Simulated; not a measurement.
# Nb6Sb3, PBE: a self-consistent calculation at fixed positions

Program: an electronic-structure code (development build), plane waves with its own PAW datasets. The cell is a known structure type with other elements put in, then strained and with its atoms displaced. It was generated, and needn't be a real material.

## Input

Lengths are in Å, energies in eV and positions fractional. Keys for the starting density, mixing and convergence are left out.

```yaml
crystal:
  lattice:
    - [6.560516, 0.066177, 0.178019]
    - [-3.222947, 5.773695, -0.132344]
    - [0.101231, -0.028455, 3.765939]
  atoms:
    - { symbol: Nb, position: [0.633351, 0.017404, 0.489885] }
    - { symbol: Nb, position: [0.384584, 0.383971, 0.5102] }
    - { symbol: Nb, position: [0.988061, 0.583953, 0.510105] }
    - { symbol: Nb, position: [0.275417, 0.99877, 0.004414] }
    - { symbol: Nb, position: [0.740113, 0.737572, 0.009006] }
    - { symbol: Nb, position: [0.008149, 0.251549, 0.955026] }
    - { symbol: Sb, position: [0.02711, 0.977421, 0.489118] }
    - { symbol: Sb, position: [0.338731, 0.670463, 0.980291] }
    - { symbol: Sb, position: [0.667482, 0.317417, 0.989344] }
kpoints:
  mp_grid: { grid: [3, 3, 5], shift: [0.5, 0.5, 0.5] }
magnetization:
  spin_polarized: false
scf:
  occupations: { method: fermi_dirac }
  lower_state_search: "off"
hamiltonian:
  pseudopotentials: { kind: paw }
  xc: pbe
basis:
  ecutwfc: 420
```

## Result

- Free energy: -46759.1688 eV per cell, -5195.4632 eV per atom (its zero depends on the PAW datasets)
- Energy extrapolated to zero smearing: -46759.0645 eV per cell
- Valence electrons: 123
- k-points at the start of the run: 23
- Spin: not polarised

Electrons near each atom are the smooth valence density's integral over a sphere (radii in Å: Nb 1.40, Sb 1.40). The spheres may overlap, only waves up to 11 Å⁻¹ are summed, and the values aren't ionic charges.

| Atom | Electrons |
|---|---|
| Nb 1 | 11.70 |
| Nb 2 | 11.69 |
| Nb 3 | 11.72 |
| Nb 4 | 12.34 |
| Nb 5 | 12.00 |
| Nb 6 | 12.07 |
| Sb 7 | 14.32 |
| Sb 8 | 13.99 |
| Sb 9 | 14.07 |

Long-wave Fourier components of the smooth valence density, as its integral over the cell times exp(-iG·r), in electrons:

| h k l | d, Å | Re | Im |
|---|---|---|---|
| 0 1 0 | 5.805 | 4.53 | -1.52 |
| 1 0 0 | 5.757 | 3.41 | -0.69 |
| 1 -1 0 | 5.657 | 1.68 | -2.14 |
| 0 0 1 | 3.761 | 10.3 | 3.54 |
| 1 1 0 | 3.363 | 9.26 | 0.82 |
| 1 -2 0 | 3.303 | 9.37 | -4.67 |
| 2 -1 0 | 3.276 | 9.17 | -5.57 |
| 1 -1 1 | 3.214 | -10.9 | 0.98 |
| 1 0 1 | 3.208 | -9.06 | 1.33 |
| 0 1 -1 | 3.180 | -8.43 | 3.52 |
| 0 1 1 | 3.134 | -4.06 | -2.21 |
| 1 0 -1 | 3.093 | -11.3 | -0.64 |
| 1 -1 -1 | 3.056 | -5.86 | 3.68 |
| 0 2 0 | 2.903 | 1.72 | 0.19 |

This state isn't known to be the ground state.
